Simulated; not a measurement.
# Yb2Cd2Ge2, r2SCAN: a self-consistent calculation at fixed positions

Program: an electronic-structure code (development build), plane waves with its own PAW datasets. The cell is a known structure type with other elements put in, at an estimated volume. It was generated, and needn't be a real material.

## Input

Lengths are in Å, energies in eV and positions fractional. Keys for the starting density, mixing and convergence are left out.

```yaml
crystal:
  lattice:
    - [2.325731, 4.028282, 0.0]
    - [-2.325731, 4.028282, 0.0]
    - [0.0, 0.0, 7.479959]
  atoms:
    - { symbol: Yb, position: [0.0, 0.0, 0.25] }
    - { symbol: Yb, position: [0.0, 0.0, 0.75] }
    - { symbol: Cd, position: [0.3333, 0.3334, 0.0619] }
    - { symbol: Cd, position: [0.6666, 0.6667, 0.5619] }
    - { symbol: Ge, position: [0.3333, 0.3334, 0.4778] }
    - { symbol: Ge, position: [0.6666, 0.6667, 0.9778] }
kpoints:
  mp_grid: { grid: [5, 5, 3], shift: [0.0, 0.0, 0.0] }
magnetization:
  spin_polarized: false
scf:
  occupations: { method: fermi_dirac }
  lower_state_search: standard
hamiltonian:
  pseudopotentials: { kind: paw }
  xc: r2scan
basis:
  ecutwfc: 500
```

## Result

- Free energy: -52757.0480 eV per cell, -8792.8413 eV per atom (its zero depends on the PAW datasets)
- Energy extrapolated to zero smearing: -52756.9710 eV per cell
- Valence electrons: 116
- k-points at the start of the run: 24
- Spin: not polarised

Electrons near each atom are the smooth valence density's integral over a sphere (radii in Å: Yb 1.40, Cd 1.40, Ge 1.40). The spheres may overlap, only waves up to 11 Å⁻¹ are summed, and the values aren't ionic charges.

| Atom | Electrons |
|---|---|
| Yb 1 | 22.00 |
| Yb 2 | 22.00 |
| Cd 3 | 18.83 |
| Cd 4 | 18.83 |
| Ge 5 | 12.91 |
| Ge 6 | 12.91 |

Long-wave Fourier components of the smooth valence density, as the integral over the cell of the density times exp(-iG·r), in electrons:

| h k l | d, Å | Re | Im |
|---|---|---|---|
| 0 1 0 | 4.028 | 10.9 | 0.01 |
| 1 0 0 | 4.028 | 10.9 | -0.01 |
| 1 1 0 | 4.028 | 10.9 | 0.00 |
| 0 0 2 | 3.740 | 5.88 | -15.5 |
| 0 1 1 | 3.547 | -12.4 | -5.61 |
| 0 1 -1 | 3.547 | 12.4 | -5.62 |
| 1 0 1 | 3.547 | -12.4 | -5.62 |
| 1 0 -1 | 3.547 | 12.4 | -5.61 |
| 1 1 1 | 3.547 | 12.4 | 5.62 |
| 1 1 -1 | 3.547 | -12.4 | 5.62 |
| 0 1 2 | 2.741 | -48.9 | 6.31 |
| 0 1 -2 | 2.741 | -48.9 | -6.30 |
| 1 0 2 | 2.741 | -48.9 | 6.30 |
| 1 0 -2 | 2.741 | -48.9 | -6.31 |

This state isn't known to be the ground state.
